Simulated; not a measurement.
# TaO2F2, a composed functional: a self-consistent calculation at fixed positions

Program: an electronic-structure code (development build), plane waves with its own PAW datasets. The cell is a known structure type with other elements put in, at an estimated volume. It was generated, and needn't be a real material.

## Input

Lengths are in Å, energies in eV and positions fractional. Keys for the starting density, mixing and convergence are left out.

```yaml
crystal:
  lattice:
    - [4.04524, 0.0, 0.0]
    - [-2.02262, 3.503287, 0.0]
    - [-2.02262, 1.167762, 5.030745]
  atoms:
    - { symbol: Ta, position: [0.0, 0.0, 0.0] }
    - { symbol: O, position: [0.122, 0.878, 0.366] }
    - { symbol: O, position: [0.878, 0.122, 0.634] }
    - { symbol: F, position: [0.294, 0.706, 0.882] }
    - { symbol: F, position: [0.706, 0.294, 0.118] }
kpoints:
  mp_grid: { grid: [3, 3, 2], shift: [0, 0, 0] }
magnetization:
  spin_polarized: false
scf:
  occupations: { method: fermi_dirac }
hamiltonian:
  pseudopotentials: { kind: paw }
  xc: { exchange: pbe, correlation: pbe, exx: { coeff: 0.105 } }
basis:
  ecutwfc: 420
```

## Result

The hybrid ran on the mesh above. Its free energy and density were then corrected to a 5×5×4 mesh, by adding the change that a PBE run showed between the two meshes.

- Free energy: -12679.7678 eV per cell, -2535.9536 eV per atom (its zero depends on the PAW datasets)
- Valence electrons: 39
- k-points at the start of the run: 8
- Spin: not polarised

Electrons near each atom are the smooth valence density's integral over a sphere (radii in Å: Ta 1.40, O 0.95, F 0.96). The spheres may overlap, only waves up to 11 Å⁻¹ are summed, and the values aren't ionic charges.

| Atom | Electrons |
|---|---|
| Ta 1 | 11.30 |
| O 2 | 5.53 |
| O 3 | 5.53 |
| F 4 | 6.66 |
| F 5 | 6.66 |

Long-wave Fourier components of the smooth valence density, as its integral over the cell times exp(-iG·r), in electrons:

| h k l | d, Å | Re | Im |
|---|---|---|---|
| 0 0 1 | 5.031 | 11.5 | 0.00 |
| 1 0 0 | 3.413 | 11.0 | 0.00 |
| 0 1 0 | 3.413 | 11.0 | 0.00 |
| 1 -1 -1 | 3.413 | 11.0 | 0.00 |
| 0 1 1 | 3.178 | -2.36 | 0.00 |
| 1 0 -1 | 3.178 | -2.36 | 0.00 |
| 1 -1 0 | 3.178 | -2.36 | 0.00 |
| 1 0 1 | 2.567 | 1.90 | 0.00 |
| 0 1 -1 | 2.567 | 1.90 | 0.00 |
| 1 -1 -2 | 2.567 | 1.81 | 0.00 |
| 0 0 2 | 2.515 | 4.63 | 0.00 |
| 0 1 2 | 2.287 | -10.1 | 0.00 |
| 1 0 -2 | 2.287 | -10.1 | 0.00 |
| 1 -1 1 | 2.287 | -10.0 | 0.00 |

This state isn't known to be the ground state.
